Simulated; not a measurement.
# IrAs, r2SCAN: a self-consistent calculation at fixed positions

Program: an electronic-structure code (development build), plane waves with its own PAW datasets. The cell is a known structure type with other elements put in, at an estimated volume. It was generated, and needn't be a real material.

## Input

Lengths are in Å, energies in eV and positions fractional. Keys for the starting density, mixing and convergence are left out.

```yaml
crystal:
  lattice:
    - [0.0, 2.89966769, 2.89966769]
    - [2.89966769, 0.0, 2.89966769]
    - [2.89966769, 2.89966769, 0.0]
  atoms:
    - { symbol: Ir, position: [0.0, 0.0, 0.0], spin: 4.0 }
    - { symbol: As, position: [0.25, 0.25, 0.25] }
kpoints:
  mp_grid: { grid: [5, 5, 5], shift: [0.0, 0.0, 0.0] }
magnetization:
  spin_polarized: true
scf:
  occupations: { method: fermi_dirac, width: 0.0153 }
hamiltonian:
  pseudopotentials: { kind: paw }
  xc: r2scan
basis:
  ecutwfc: 500
```

## Result

- Free energy: -16812.8786 eV per cell, -8406.4393 eV per atom (its zero depends on the PAW datasets)
- Energy extrapolated to zero smearing: -16812.8778 eV per cell
- Valence electrons: 32
- k-points at the start of the run: 10
- Spin: collinear, with every site's spin moment under 0.01 μB

Electrons near each atom are the smooth valence density's integral over a sphere (radii in Å: Ir 1.40, As 1.40). The spheres may overlap, only waves up to 11 Å⁻¹ are summed, and the values aren't ionic charges.

| Atom | Electrons |
|---|---|
| Ir 1 | 15.85 |
| As 2 | 14.15 |

Long-wave Fourier components of the smooth valence density, as its integral over the cell times exp(-iG·r), in electrons:

| h k l | d, Å | Re | Im |
|---|---|---|---|
| 0 0 1 | 3.348 | 10.9 | -10.7 |
| 0 1 0 | 3.348 | 10.9 | -10.7 |
| 1 0 0 | 3.348 | 10.9 | -10.7 |
| 1 1 1 | 3.348 | 10.9 | 10.7 |
| 0 1 1 | 2.900 | -0.14 | 0.00 |
| 1 0 1 | 2.900 | -0.14 | 0.00 |
| 1 1 0 | 2.900 | -0.14 | 0.00 |
| 0 1 -1 | 2.050 | 13.3 | 0.00 |
| 1 0 -1 | 2.050 | 13.3 | 0.00 |
| 1 1 2 | 2.050 | 13.3 | 0.00 |
| 1 -1 0 | 2.050 | 13.3 | 0.00 |
| 1 2 1 | 2.050 | 13.3 | 0.00 |
| 2 1 1 | 2.050 | 13.3 | 0.00 |
| 0 1 2 | 1.749 | 4.31 | 6.10 |

This state isn't known to be the ground state.
